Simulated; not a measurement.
# EuP2Mn2, PBE: a self-consistent calculation at fixed positions

Program: an electronic-structure code (development build), plane waves with its own PAW datasets. The cell is strained, with displaced atoms. It was generated, and needn't be a real material.

## Input

Lengths are in Å, energies in eV and positions fractional. Keys for the starting density, mixing and convergence are left out.

```yaml
crystal:
  lattice:
    - [2.088277, 3.637732, 0.000784]
    - [-2.104057, 3.646843, 0.005412]
    - [-0.007858, 0.006074, 7.122417]
  atoms:
    - { symbol: Eu, position: [0.033395, 0.984817, 0.010582] }
    - { symbol: P, position: [0.396462, 0.297192, 0.270582] }
    - { symbol: P, position: [0.654304, 0.716717, 0.749598] }
    - { symbol: Mn, position: [0.351264, 0.247173, 0.636556] }
    - { symbol: Mn, position: [0.702034, 0.718103, 0.330574] }
kpoints:
  mp_grid: { grid: [5, 5, 3], shift: [0.5, 0.5, 0.0] }
magnetization:
  spin_polarized: true
scf:
  occupations: { method: fermi_dirac, width: 0.1455 }
hamiltonian:
  pseudopotentials: { kind: paw }
  xc: pbe
basis:
  ecutwfc: 420
```

## Result

- Free energy: -18077.4999 eV per cell, -3615.5000 eV per atom (its zero depends on the PAW datasets)
- Energy extrapolated to zero smearing: -18077.3413 eV per cell
- Valence electrons: 57
- k-points at the start of the run: 38
- Spin: collinear
- Total spin moment of the cell: about 6.9 μB

Electrons near each atom are the smooth valence density's integral over a sphere (radii in Å: Eu 1.40, P 1.39, Mn 1.40). The spheres may overlap, only waves up to 11 Å⁻¹ are summed, and the values aren't ionic charges. The spin moments are the program's own, from other spheres that don't overlap.

| Atom | Electrons | Spin moment, μB |
|---|---|---|
| Eu 1 | 14.78 | 6.59 |
| P 2 | 4.75 | -0.01 |
| P 3 | 4.70 | -0.04 |
| Mn 4 | 14.27 | 3.28 |
| Mn 5 | 14.29 | -3.27 |

Long-wave Fourier components of the smooth valence density, as its integral over the cell times exp(-iG·r), in electrons:

| h k l | d, Å | Re | Im |
|---|---|---|---|
| 0 0 1 | 7.122 | -1.38 | -2.61 |
| 1 1 0 | 3.642 | -10.9 | 0.40 |
| 0 1 0 | 3.640 | 8.01 | 0.96 |
| 1 0 0 | 3.627 | -2.75 | -0.02 |
| 0 0 2 | 3.561 | -1.60 | -2.47 |
| 0 1 1 | 3.245 | 24.6 | 4.71 |
| 1 1 1 | 3.245 | 14.8 | -2.81 |
| 1 1 -1 | 3.241 | 26.5 | -3.23 |
| 0 1 -1 | 3.238 | -2.22 | 1.63 |
| 1 0 -1 | 3.233 | 3.55 | 0.98 |
| 1 0 1 | 3.231 | 28.4 | -3.55 |
| 0 1 2 | 2.549 | -6.85 | -5.68 |
| 1 1 2 | 2.549 | 23.5 | -0.17 |
| 1 1 -2 | 2.544 | 6.08 | 1.02 |

This state isn't known to be the ground state.
